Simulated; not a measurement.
# Pr2Pt4, LDA: a self-consistent calculation at fixed positions

Program: an electronic-structure code (development build), plane waves with its own PAW datasets. The cell is a slab in vacuum. It was generated, and needn't be a real material.

## Input

Lengths are in Å, energies in eV and positions fractional. Keys for the starting density, mixing and convergence are left out.

```yaml
crystal:
  lattice:
    - [5.340793, 0.0, 0.0]
    - [0.056038, 7.582229, 0.0]
    - [0.0, 0.0, 18.71673083]
  atoms:
    - { symbol: Pr, position: [0.377316, 0.34133, 0.53521939] }
    - { symbol: Pr, position: [0.891651, 0.623075, 0.53789125] }
    - { symbol: Pt, position: [0.639118, 0.008608, 0.54020686] }
    - { symbol: Pt, position: [0.416156, 0.728739, 0.45736516] }
    - { symbol: Pt, position: [0.900134, 0.246741, 0.45413914] }
    - { symbol: Pt, position: [0.126763, 0.01909, 0.54586086] }
kpoints:
  mp_grid: { grid: [4, 3, 1], shift: [0.5, 0.0, 0.0] }
magnetization:
  spin_polarized: false
scf:
  occupations: { method: fermi_dirac }
  lower_state_search: "off"
hamiltonian:
  pseudopotentials: { kind: paw }
  xc: lda
efield:
  axis: 3
  dipole_correction: true
  amplitude: 0.201
basis:
  ecutwfc: 420
```

## Result

- Free energy: -62477.4100 eV per cell, -10412.9017 eV per atom (its zero depends on the PAW datasets)
- Energy extrapolated to zero smearing: -62476.8500 eV per cell
- Valence electrons: 98
- k-points at the start of the run: 6
- Spin: not polarised

Electrons near each atom are the smooth valence density's integral over a sphere (radii in Å: Pr 1.40, Pt 1.40). The spheres may overlap, only waves up to 11 Å⁻¹ are summed, and the values aren't ionic charges.

| Atom | Electrons |
|---|---|
| Pr 1 | 10.46 |
| Pr 2 | 10.37 |
| Pt 3 | 16.86 |
| Pt 4 | 16.68 |
| Pt 5 | 16.74 |
| Pt 6 | 16.88 |

Long-wave Fourier components of the smooth valence density, as its integral over the cell times exp(-iG·r), in electrons:

| h k l | d, Å | Re | Im |
|---|---|---|---|
| 0 0 1 | 18.717 | -93.0 | 5.34 |
| 0 0 2 | 9.358 | 79.1 | -9.73 |
| 0 1 0 | 7.582 | 17.5 | -4.62 |
| 0 1 1 | 7.027 | -15.9 | 10.7 |
| 0 1 -1 | 7.027 | -17.2 | -2.05 |
| 0 0 3 | 6.239 | -59.4 | 12.6 |
| 0 1 2 | 5.891 | 12.6 | -15.2 |
| 0 1 -2 | 5.891 | 15.0 | 8.22 |
| 1 0 0 | 5.341 | 0.53 | 1.37 |
| 1 0 1 | 5.136 | 0.42 | -0.54 |
| 1 0 -1 | 5.136 | -1.06 | -2.13 |
| 0 1 3 | 4.818 | -8.14 | 17.7 |
| 0 1 -3 | 4.818 | -11.7 | -13.0 |
| 0 0 4 | 4.679 | 37.5 | -13.7 |

This state isn't known to be the ground state.
